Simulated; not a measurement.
# Sb4I4S4, PBE: a self-consistent calculation at fixed positions

Program: an electronic-structure code (development build), plane waves with its own PAW datasets. The cell is disordered. It was generated, and needn't be a real material.

## Input

Lengths are in Å, energies in eV and positions fractional. Keys for the starting density, mixing and convergence are left out.

```yaml
crystal:
  lattice:
    - [7.905888, 1.4321, -0.084601]
    - [1.676902, 6.957814, -0.620409]
    - [-0.966756, -0.805157, 7.045088]
  atoms:
    - { symbol: Sb, position: [0.879765, 0.798703, 0.162182] }
    - { symbol: Sb, position: [0.926997, 0.575081, 0.703624] }
    - { symbol: Sb, position: [0.782526, 0.047135, 0.605802] }
    - { symbol: Sb, position: [0.304135, 0.394738, 0.043585] }
    - { symbol: I, position: [0.633667, 0.442596, 0.373332] }
    - { symbol: I, position: [0.028112, 0.226566, 0.186791] }
    - { symbol: I, position: [0.215097, 0.671731, 0.501654] }
    - { symbol: I, position: [0.53273, 0.917022, 0.835596] }
    - { symbol: S, position: [0.664708, 0.4121, 0.943021] }
    - { symbol: S, position: [0.422448, 0.128508, 0.358153] }
    - { symbol: S, position: [0.233681, 0.809645, 0.943656] }
    - { symbol: S, position: [0.131957, 0.123658, 0.724176] }
kpoints:
  mp_grid: { grid: [3, 3, 3], shift: [0.0, 0.0, 0.5] }
magnetization:
  spin_polarized: false
scf:
  occupations: { method: fermi_dirac }
  lower_state_search: "off"
hamiltonian:
  pseudopotentials: { kind: paw }
  xc: pbe
basis:
  ecutwfc: 420
```

## Result

- Free energy: -59591.4271 eV per cell, -4965.9523 eV per atom (its zero depends on the PAW datasets)
- Energy extrapolated to zero smearing: -59591.2568 eV per cell
- Valence electrons: 152
- k-points at the start of the run: 14
- Spin: not polarised

Electrons near each atom are the smooth valence density's integral over a sphere (radii in Å: Sb 1.40, I 1.40, S 1.32). The spheres may overlap, only waves up to 11 Å⁻¹ are summed, and the values aren't ionic charges.

| Atom | Electrons |
|---|---|
| Sb 1 | 12.76 |
| Sb 2 | 12.76 |
| Sb 3 | 12.75 |
| Sb 4 | 12.71 |
| I 5 | 14.99 |
| I 6 | 14.91 |
| I 7 | 14.97 |
| I 8 | 14.97 |
| S 9 | 4.96 |
| S 10 | 4.97 |
| S 11 | 4.96 |
| S 12 | 5.01 |

Long-wave Fourier components of the smooth valence density, as its integral over the cell times exp(-iG·r), in electrons:

| h k l | d, Å | Re | Im |
|---|---|---|---|
| 1 0 0 | 7.329 | 9.87 | 5.45 |
| 0 0 1 | 6.949 | -1.13 | -1.03 |
| 0 1 0 | 6.470 | -6.69 | 1.92 |
| 1 1 0 | 6.151 | -2.22 | 11.5 |
| 1 1 -1 | 5.265 | -21.7 | 8.87 |
| 1 0 -1 | 5.260 | 1.62 | -2.62 |
| 0 1 -1 | 5.218 | 22.4 | -20.1 |
| 1 0 1 | 4.850 | -5.81 | -15.5 |
| 0 1 1 | 4.366 | -11.7 | 7.08 |
| 1 1 1 | 4.146 | -22.9 | -21.1 |
| 1 -1 0 | 4.132 | -2.52 | 4.94 |
| 2 1 0 | 3.886 | -0.46 | -1.82 |
| 2 1 -1 | 3.709 | 6.36 | -7.60 |
| 2 0 0 | 3.664 | -3.77 | -1.10 |

This state isn't known to be the ground state.
